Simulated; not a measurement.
# Re2Ga2Si2, PBE: a self-consistent calculation at fixed positions

Program: an electronic-structure code (development build), plane waves with its own PAW datasets. The cell is disordered. It was generated, and needn't be a real material.

## Input

Lengths are in Å, energies in eV and positions fractional. Keys for the starting density, mixing and convergence are left out.

```yaml
crystal:
  lattice:
    - [4.092151, 0.011744, -0.374603]
    - [0.770434, 4.830783, 0.327169]
    - [0.3048, 0.963918, 4.404863]
  atoms:
    - { symbol: Re, position: [0.166627, 0.425371, 0.507941] }
    - { symbol: Re, position: [0.223084, 0.766436, 0.874173] }
    - { symbol: Ga, position: [0.608335, 0.746065, 0.449974] }
    - { symbol: Ga, position: [0.673417, 0.041633, 0.949575] }
    - { symbol: Si, position: [0.173362, 0.097171, 0.19062] }
    - { symbol: Si, position: [0.78109, 0.477383, 0.966369] }
kpoints:
  mp_grid: { grid: [5, 4, 4], shift: [0.0, 0.5, 0.0] }
magnetization:
  spin_polarized: false
scf:
  occupations: { method: fermi_dirac }
  lower_state_search: "off"
hamiltonian:
  pseudopotentials: { kind: paw }
  xc: pbe
basis:
  ecutwfc: 420
```

## Result

- Free energy: -30569.5684 eV per cell, -5094.9281 eV per atom (its zero depends on the PAW datasets)
- Energy extrapolated to zero smearing: -30569.5155 eV per cell
- Valence electrons: 64
- k-points at the start of the run: 40
- Spin: not polarised

Electrons near each atom are the smooth valence density's integral over a sphere (radii in Å: Re 1.40, Ga 1.40, Si 1.40). The spheres may overlap, only waves up to 11 Å⁻¹ are summed, and the values aren't ionic charges.

| Atom | Electrons |
|---|---|
| Re 1 | 13.73 |
| Re 2 | 14.04 |
| Ga 3 | 12.75 |
| Ga 4 | 12.83 |
| Si 5 | 4.03 |
| Si 6 | 4.11 |

Long-wave Fourier components of the smooth valence density, as its integral over the cell times exp(-iG·r), in electrons:

| h k l | d, Å | Re | Im |
|---|---|---|---|
| 0 1 0 | 4.633 | 0.78 | 12.7 |
| 0 0 1 | 4.321 | -0.33 | 6.86 |
| 1 0 0 | 4.051 | -4.49 | -3.67 |
| 0 1 1 | 3.755 | 14.2 | 0.60 |
| 1 1 0 | 3.337 | -6.68 | 4.50 |
| 1 0 -1 | 3.062 | -4.38 | 2.71 |
| 1 1 1 | 2.863 | 9.23 | 16.2 |
| 1 0 1 | 2.859 | 4.12 | 5.69 |
| 1 -1 0 | 2.826 | -7.71 | 17.5 |
| 0 1 -1 | 2.780 | 17.3 | -4.01 |
| 1 -1 -1 | 2.656 | -16.0 | -0.43 |
| 1 1 -1 | 2.463 | 18.1 | 4.33 |
| 0 2 1 | 2.348 | 6.24 | -6.67 |
| 0 2 0 | 2.317 | -2.88 | 1.38 |

This state isn't known to be the ground state.
